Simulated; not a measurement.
# Lu2Sr2Cu2S6, PBE: a self-consistent calculation at fixed positions

Program: an electronic-structure code (development build), plane waves with its own PAW datasets. The cell is strained, with displaced atoms. It was generated, and needn't be a real material.

## Input

Lengths are in Å, energies in eV and positions fractional. Keys for the starting density, mixing and convergence are left out.

```yaml
crystal:
  lattice:
    - [3.87921, 0.026892, -0.108653]
    - [1.895082, -6.475035, -0.036354]
    - [0.278383, 0.027813, -9.927398]
  atoms:
    - { symbol: Lu, position: [0.023492, 0.944839, 0.993146] }
    - { symbol: Lu, position: [0.031579, 0.999819, 0.508544] }
    - { symbol: Sr, position: [0.700436, 0.501976, 0.739706] }
    - { symbol: Sr, position: [0.266666, 0.466828, 0.25856] }
    - { symbol: Cu, position: [0.475234, 0.066708, 0.744809] }
    - { symbol: Cu, position: [0.539936, 0.92093, 0.259428] }
    - { symbol: S, position: [0.381453, 0.263685, 0.944082] }
    - { symbol: S, position: [0.626693, 0.736284, 0.450615] }
    - { symbol: S, position: [0.613576, 0.721289, 0.071417] }
    - { symbol: S, position: [0.281983, 0.291346, 0.570865] }
    - { symbol: S, position: [0.045108, 0.868334, 0.771267] }
    - { symbol: S, position: [0.969023, 0.125259, 0.244731] }
kpoints:
  mp_grid: { grid: [5, 3, 2], shift: [0.0, 0.0, 0.5] }
magnetization:
  spin_polarized: false
scf:
  occupations: { method: fermi_dirac }
  lower_state_search: "off"
hamiltonian:
  pseudopotentials: { kind: paw }
  xc: pbe
basis:
  ecutwfc: 420
```

## Result

- Free energy: -55234.3910 eV per cell, -4602.8659 eV per atom (its zero depends on the PAW datasets)
- Energy extrapolated to zero smearing: -55234.3908 eV per cell
- Valence electrons: 144
- k-points at the start of the run: 15
- Spin: not polarised

Electrons near each atom are the smooth valence density's integral over a sphere (radii in Å: Lu 1.40, Sr 1.40, Cu 1.40, S 1.32). The spheres may overlap, only waves up to 11 Å⁻¹ are summed, and the values aren't ionic charges.

| Atom | Electrons |
|---|---|
| Lu 1 | 23.15 |
| Lu 2 | 22.96 |
| Sr 3 | 8.05 |
| Sr 4 | 8.01 |
| Cu 5 | 18.84 |
| Cu 6 | 18.90 |
| S 7 | 5.35 |
| S 8 | 5.48 |
| S 9 | 5.53 |
| S 10 | 5.48 |
| S 11 | 5.69 |
| S 12 | 5.50 |

Long-wave Fourier components of the smooth valence density, as its integral over the cell times exp(-iG·r), in electrons:

| h k l | d, Å | Re | Im |
|---|---|---|---|
| 0 0 1 | 9.916 | -1.84 | 2.48 |
| 0 1 0 | 6.488 | 63.7 | 7.49 |
| 0 1 -1 | 5.441 | -14.6 | 4.73 |
| 0 1 1 | 5.417 | 12.7 | 8.96 |
| 0 0 2 | 4.958 | -1.69 | -0.28 |
| 0 1 -2 | 3.949 | 16.6 | 5.18 |
| 0 1 2 | 3.930 | 11.9 | 8.73 |
| 1 0 0 | 3.726 | 2.73 | -6.75 |
| 1 1 0 | 3.699 | 4.43 | -1.07 |
| 1 0 1 | 3.553 | 1.95 | 2.16 |
| 1 1 1 | 3.526 | -1.26 | 12.2 |
| 1 0 -1 | 3.426 | -0.99 | 0.24 |
| 1 1 -1 | 3.408 | 7.47 | 5.12 |
| 0 0 3 | 3.305 | 4.26 | 5.57 |

This state isn't known to be the ground state.
